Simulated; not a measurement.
# Ag2Be4, a composed functional: a self-consistent calculation at fixed positions

Program: an electronic-structure code (development build), plane waves with its own PAW datasets. The cell is a known structure type with other elements put in, at an estimated volume, with no exact symmetry. It was generated, and needn't be a real material.

## Input

Lengths are in Å, energies in eV and positions fractional. Keys for the starting density, mixing and convergence are left out.

```yaml
crystal:
  lattice:
    - [-0.02201378, 3.14203401, 3.17795197]
    - [3.14773623, -0.03792176, 3.19385995]
    - [3.21312603, 3.2233328, -0.10331256]
  atoms:
    - { symbol: Ag, position: [0.01282, 0.9986, 0.997516] }
    - { symbol: Ag, position: [0.256966, 0.23857, 0.246355] }
    - { symbol: Be, position: [0.621768, 0.633442, 0.6187] }
    - { symbol: Be, position: [0.133886, 0.621807, 0.614696] }
    - { symbol: Be, position: [0.626465, 0.622307, 0.125816] }
    - { symbol: Be, position: [0.631551, 0.122279, 0.615299] }
kpoints:
  mp_grid: { grid: [5, 5, 5], shift: [0.0, 0.5, 0.5] }
magnetization:
  spin_polarized: false
scf:
  occupations: { method: fermi_dirac }
  lower_state_search: "off"
hamiltonian:
  pseudopotentials: { kind: paw }
  xc: { exchange: rpw86, correlation: lda }
basis:
  ecutwfc: 420
```

## Result

- Free energy: -15769.3484 eV per cell, -2628.2247 eV per atom (its zero depends on the PAW datasets)
- Energy extrapolated to zero smearing: -15769.3290 eV per cell
- Valence electrons: 46
- k-points at the start of the run: 63
- Spin: not polarised

Electrons near each atom are the smooth valence density's integral over a sphere (radii in Å: Ag 1.40, Be 1.31). The spheres may overlap, only waves up to 11 Å⁻¹ are summed, and the values aren't ionic charges.

| Atom | Electrons |
|---|---|
| Ag 1 | 18.32 |
| Ag 2 | 18.33 |
| Be 3 | 2.10 |
| Be 4 | 2.09 |
| Be 5 | 2.07 |
| Be 6 | 2.09 |

Long-wave Fourier components of the smooth valence density, as its integral over the cell times exp(-iG·r), in electrons:

| h k l | d, Å | Re | Im |
|---|---|---|---|
| 0 0 1 | 3.802 | 13.4 | -13.0 |
| 0 1 0 | 3.701 | 14.1 | -12.8 |
| 1 0 0 | 3.677 | 12.3 | -14.1 |
| 1 1 1 | 3.644 | 12.2 | 12.1 |
| 1 1 0 | 3.235 | 0.00 | -1.33 |
| 1 0 1 | 3.200 | 0.05 | -0.59 |
| 0 1 1 | 3.190 | 0.04 | -0.94 |
| 0 1 -1 | 2.318 | 20.1 | 0.38 |
| 1 0 -1 | 2.303 | 19.9 | -1.62 |
| 1 1 2 | 2.274 | 19.7 | 0.37 |
| 1 -1 0 | 2.245 | 19.3 | -1.94 |
| 1 2 1 | 2.242 | 19.3 | 0.74 |
| 2 1 1 | 2.234 | 19.2 | -1.23 |
| 1 1 -1 | 1.984 | 8.27 | -8.98 |

This state isn't known to be the ground state.
